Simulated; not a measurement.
# LuS2K, r2SCAN: a self-consistent calculation at fixed positions

Program: an electronic-structure code (development build), plane waves with its own PAW datasets. The cell is a known structure type with other elements put in, at an estimated volume, with no exact symmetry. It was generated, and needn't be a real material.

## Input

Lengths are in Å, energies in eV and positions fractional. Keys for the starting density, mixing and convergence are left out.

```yaml
crystal:
  lattice:
    - [1.86375131, 3.30722993, 0.00664956]
    - [-1.97344768, 3.37056334, 0.01757405]
    - [0.01572745, -2.1992533, 7.57992291]
  atoms:
    - { symbol: Lu, position: [0.507343, 0.508791, 0.482764] }
    - { symbol: S, position: [0.278708, 0.188204, 0.710007] }
    - { symbol: S, position: [0.800034, 0.766143, 0.314617] }
    - { symbol: K, position: [0.024671, 0.939962, 0.989719] }
kpoints:
  mp_grid: { grid: [6, 5, 3], shift: [0.0, 0.5, 0.5] }
magnetization:
  spin_polarized: false
scf:
  occupations: { method: fermi_dirac }
  lower_state_search: "off"
hamiltonian:
  pseudopotentials: { kind: paw }
  xc: r2scan
basis:
  ecutwfc: 500
```

## Result

- Free energy: -18105.9395 eV per cell, -4526.4849 eV per atom (its zero depends on the PAW datasets)
- Energy extrapolated to zero smearing: -18105.9395 eV per cell
- Valence electrons: 46
- k-points at the start of the run: 46
- Spin: not polarised

Electrons near each atom are the smooth valence density's integral over a sphere (radii in Å: Lu 1.40, S 1.32, K 1.40). The spheres may overlap, only waves up to 11 Å⁻¹ are summed, and the values aren't ionic charges.

| Atom | Electrons |
|---|---|
| Lu 1 | 22.92 |
| S 2 | 5.40 |
| S 3 | 5.56 |
| K 4 | 7.87 |

Long-wave Fourier components of the smooth valence density, as its integral over the cell times exp(-iG·r), in electrons:

| h k l | d, Å | Re | Im |
|---|---|---|---|
| 0 0 1 | 7.588 | -18.6 | -1.63 |
| 0 0 2 | 3.794 | 18.8 | 5.83 |
| 0 1 0 | 3.341 | -11.4 | 3.29 |
| 1 1 -1 | 3.299 | -12.1 | 4.61 |
| 1 0 0 | 3.245 | -12.1 | -0.11 |
| 0 1 -1 | 3.228 | 16.8 | -2.61 |
| 1 1 0 | 3.209 | 17.2 | -0.03 |
| 1 0 -1 | 3.152 | 17.0 | -2.90 |
| 0 1 1 | 2.913 | 25.6 | 3.26 |
| 1 1 -2 | 2.870 | 25.4 | -4.51 |
| 1 0 1 | 2.840 | 25.6 | -0.88 |
| 1 1 1 | 2.701 | -9.15 | 0.71 |
| 0 1 -2 | 2.700 | -9.40 | 6.00 |
| 1 0 -2 | 2.662 | -8.75 | 2.66 |

This state isn't known to be the ground state.
